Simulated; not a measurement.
# Fe8Ti4, a composed functional: a self-consistent calculation at fixed positions

Program: an electronic-structure code (development build), plane waves with its own PAW datasets. The cell is a known structure type with other elements put in, at an estimated volume. It was generated, and needn't be a real material.

## Input

Lengths are in Å, energies in eV and positions fractional. Keys for the starting density, mixing and convergence are left out.

```yaml
crystal:
  lattice:
    - [4.246248, 7.354708, 0.0]
    - [-2.123124, 3.677354, 0.0]
    - [0.0, 0.0, 5.17835]
  atoms:
    - { symbol: Fe, position: [0.16665, 0.3334, 0.75], spin: 4.0 }
    - { symbol: Fe, position: [0.66665, 0.3334, 0.75], spin: -4.0 }
    - { symbol: Fe, position: [0.3333, 0.6667, 0.25], spin: 4.0 }
    - { symbol: Fe, position: [0.8333, 0.6667, 0.25], spin: -4.0 }
    - { symbol: Fe, position: [0.0, 0.0, 0.0], spin: -4.0 }
    - { symbol: Fe, position: [0.5, 0.0, 0.0], spin: -4.0 }
    - { symbol: Fe, position: [0.0, 0.0, 0.5], spin: -4.0 }
    - { symbol: Fe, position: [0.5, 0.0, 0.5], spin: -4.0 }
    - { symbol: Ti, position: [0.16665, 0.3334, 0.25], spin: -1.0 }
    - { symbol: Ti, position: [0.66665, 0.3334, 0.25], spin: -1.0 }
    - { symbol: Ti, position: [0.3333, 0.6667, 0.75], spin: 1.0 }
    - { symbol: Ti, position: [0.8333, 0.6667, 0.75], spin: -1.0 }
kpoints:
  mp_grid: { grid: [3, 5, 4], shift: [0.0, 0.0, 0.5] }
magnetization:
  spin_polarized: true
scf:
  occupations: { method: fermi_dirac }
hamiltonian:
  pseudopotentials: { kind: paw }
  xc: { exchange: r2scan, correlation: pbe }
basis:
  ecutwfc: 500
```

## Result

- Free energy: -45898.4568 eV per cell, -3824.8714 eV per atom (its zero depends on the PAW datasets)
- Energy extrapolated to zero smearing: -45898.2739 eV per cell
- Valence electrons: 176
- k-points at the start of the run: 16
- Spin: collinear
- Total spin moment of the cell: about -16.1 μB

Electrons near each atom are the smooth valence density's integral over a sphere (radii in Å: Fe 1.40, Ti 1.40). The spheres may overlap, only waves up to 11 Å⁻¹ are summed, and the values aren't ionic charges. The spin moments are the program's own, from other spheres that don't overlap.

| Atom | Electrons | Spin moment, μB |
|---|---|---|
| Fe 1 | 15.83 | -2.52 |
| Fe 2 | 15.83 | -2.52 |
| Fe 3 | 15.83 | -2.52 |
| Fe 4 | 15.83 | -2.52 |
| Fe 5 | 15.66 | -2.82 |
| Fe 6 | 15.66 | -2.82 |
| Fe 7 | 15.66 | -2.82 |
| Fe 8 | 15.66 | -2.82 |
| Ti 9 | 11.16 | 0.77 |
| Ti 10 | 11.16 | 0.77 |
| Ti 11 | 11.16 | 0.77 |
| Ti 12 | 11.16 | 0.77 |

Long-wave Fourier components of the smooth valence density, as its integral over the cell times exp(-iG·r), in electrons:

| h k l | d, Å | Re | Im |
|---|---|---|---|
| 0 1 0 | 3.677 | 8.42 | 0.01 |
| 2 0 0 | 3.677 | 8.41 | -0.01 |
| 2 1 0 | 3.677 | 8.43 | 0.00 |
| 0 1 1 | 2.998 | 14.4 | 0.00 |
| 0 1 -1 | 2.998 | -14.4 | 0.00 |
| 2 0 1 | 2.998 | 14.4 | 0.00 |
| 2 0 -1 | 2.998 | -14.4 | 0.00 |
| 2 1 1 | 2.998 | -14.4 | 0.00 |
| 2 1 -1 | 2.998 | 14.4 | 0.00 |
| 0 0 2 | 2.589 | -25.7 | 0.00 |
| 2 -1 0 | 2.123 | 91.2 | 0.04 |
| 2 2 0 | 2.123 | 91.3 | -0.02 |
| 4 1 0 | 2.123 | 91.2 | 0.02 |
| 0 1 2 | 2.117 | 63.1 | -0.01 |

This state isn't known to be the ground state.
